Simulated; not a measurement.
# Pr4Pd4Sn4, r2SCAN: a self-consistent calculation at fixed positions

Program: an electronic-structure code (development build), plane waves with its own PAW datasets. The cell matches entry 1522795 of the Crystallography Open Database, at 0.998 times its volume per atom.

## Input

Lengths are in Å, energies in eV and positions fractional. Keys for the starting density, mixing and convergence are left out.

```yaml
crystal:
  lattice:
    - [7.470587, 0.0, 0.0]
    - [0.0, 4.677237, 0.0]
    - [0.0, 0.0, 7.97429]
  atoms:
    - { symbol: Pr, position: [0.0, 0.25, 0.7] }
    - { symbol: Pr, position: [0.5, 0.75, 0.2] }
    - { symbol: Pr, position: [0.5, 0.25, 0.8] }
    - { symbol: Pr, position: [0.0, 0.75, 0.3] }
    - { symbol: Pd, position: [0.199, 0.25, 0.09] }
    - { symbol: Pd, position: [0.301, 0.75, 0.59] }
    - { symbol: Pd, position: [0.699, 0.25, 0.41] }
    - { symbol: Pd, position: [0.801, 0.75, 0.91] }
    - { symbol: Sn, position: [0.301, 0.25, 0.41] }
    - { symbol: Sn, position: [0.199, 0.75, 0.91] }
    - { symbol: Sn, position: [0.801, 0.25, 0.09] }
    - { symbol: Sn, position: [0.699, 0.75, 0.59] }
kpoints:
  mp_grid: { grid: [3, 4, 3], shift: [0.5, 0.5, 0.0] }
magnetization:
  spin_polarized: false
scf:
  occupations: { method: gaussian, width: 0.0749 }
  lower_state_search: standard
hamiltonian:
  pseudopotentials: { kind: paw }
  xc: r2scan
basis:
  ecutwfc: 500
```

## Result

- Free energy: -79897.5560 eV per cell, -6658.1297 eV per atom (its zero depends on the PAW datasets)
- Energy extrapolated to zero smearing: -79897.4981 eV per cell
- Valence electrons: 180
- k-points at the start of the run: 8
- Spin: not polarised

Electrons near each atom are the smooth valence density's integral over a sphere (radii in Å: Pr 1.40, Pd 1.40, Sn 1.40). The spheres may overlap, only waves up to 11 Å⁻¹ are summed, and the values aren't ionic charges.

| Atom | Electrons |
|---|---|
| Pr 1 | 10.36 |
| Pr 2 | 10.36 |
| Pr 3 | 10.36 |
| Pr 4 | 10.36 |
| Pd 5 | 17.38 |
| Pd 6 | 17.38 |
| Pd 7 | 17.38 |
| Pd 8 | 17.38 |
| Sn 9 | 12.45 |
| Sn 10 | 12.45 |
| Sn 11 | 12.45 |
| Sn 12 | 12.45 |

Long-wave Fourier components of the smooth valence density, as its integral over the cell times exp(-iG·r), in electrons:

| h k l | d, Å | Re | Im |
|---|---|---|---|
| 1 0 1 | 5.452 | 17.1 | 0.00 |
| 1 0 -1 | 5.452 | 17.1 | 0.00 |
| 0 1 1 | 4.035 | -22.3 | 0.00 |
| 0 1 -1 | 4.035 | 22.3 | 0.00 |
| 0 0 2 | 3.987 | 16.0 | 0.00 |
| 2 0 0 | 3.735 | -45.5 | 0.00 |
| 1 1 1 | 3.550 | -12.2 | 0.00 |
| 1 1 -1 | 3.550 | -12.2 | 0.00 |
| 1 -1 1 | 3.550 | 12.2 | 0.00 |
| 1 -1 -1 | 3.550 | 12.2 | 0.00 |
| 1 0 2 | 3.518 | -13.0 | 0.00 |
| 1 0 -2 | 3.518 | 13.0 | 0.00 |
| 2 0 1 | 3.383 | -4.70 | 0.00 |
| 2 0 -1 | 3.383 | 4.70 | 0.00 |

This state isn't known to be the ground state.
